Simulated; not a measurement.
# Si4Pr2, PBE: a self-consistent calculation at fixed positions

Program: an electronic-structure code (development build), plane waves with its own PAW datasets. The cell is strained, with displaced atoms. It was generated, and needn't be a real material.

## Input

Lengths are in Å, energies in eV and positions fractional. Keys for the starting density, mixing and convergence are left out.

```yaml
crystal:
  lattice:
    - [-0.008465, 4.062326, -0.09043]
    - [4.154732, -0.008465, -0.062895]
    - [2.17677, 2.175939, -6.621126]
  atoms:
    - { symbol: Si, position: [0.4309, 0.40206, 0.169778] }
    - { symbol: Si, position: [0.135811, 0.661649, 0.67156] }
    - { symbol: Si, position: [0.292238, 0.816167, 0.3437] }
    - { symbol: Si, position: [0.609696, 0.546705, 0.828047] }
    - { symbol: Pr, position: [0.952091, 0.022144, 0.992283] }
    - { symbol: Pr, position: [0.74611, 0.244592, 0.49547] }
kpoints:
  mp_grid: { grid: [5, 5, 3], shift: [0.5, 0.0, 0.0] }
magnetization:
  spin_polarized: false
scf:
  occupations: { method: fermi_dirac }
  lower_state_search: "off"
hamiltonian:
  pseudopotentials: { kind: paw }
  xc: pbe
basis:
  ecutwfc: 420
```

## Result

- Free energy: -16414.3036 eV per cell, -2735.7173 eV per atom (its zero depends on the PAW datasets)
- Energy extrapolated to zero smearing: -16413.9728 eV per cell
- Valence electrons: 42
- k-points at the start of the run: 38
- Spin: not polarised

Electrons near each atom are the smooth valence density's integral over a sphere (radii in Å: Si 1.40, Pr 1.40). The spheres may overlap, only waves up to 11 Å⁻¹ are summed, and the values aren't ionic charges.

| Atom | Electrons |
|---|---|
| Si 1 | 3.76 |
| Si 2 | 4.01 |
| Si 3 | 3.81 |
| Si 4 | 3.96 |
| Pr 5 | 10.60 |
| Pr 6 | 10.57 |

Long-wave Fourier components of the smooth valence density, as its integral over the cell times exp(-iG·r), in electrons:

| h k l | d, Å | Re | Im |
|---|---|---|---|
| 0 0 1 | 6.537 | -0.24 | 0.39 |
| 0 1 1 | 3.994 | 4.18 | 3.12 |
| 1 0 1 | 3.927 | 3.66 | -1.30 |
| 0 1 0 | 3.923 | 4.20 | -5.95 |
| 1 0 0 | 3.828 | 4.67 | 7.05 |
| 0 0 2 | 3.269 | 9.70 | 1.09 |
| 0 1 2 | 3.054 | 6.53 | -5.89 |
| 1 0 2 | 3.039 | 4.76 | 7.82 |
| 0 1 -1 | 2.961 | 5.23 | 4.25 |
| 1 -1 0 | 2.910 | -0.64 | 1.41 |
| 1 0 -1 | 2.906 | 5.17 | -3.84 |
| 1 1 1 | 2.895 | -0.02 | 0.20 |
| 1 1 2 | 2.702 | 10.7 | 1.93 |
| 1 -1 1 | 2.669 | 10.2 | 2.09 |

This state isn't known to be the ground state.
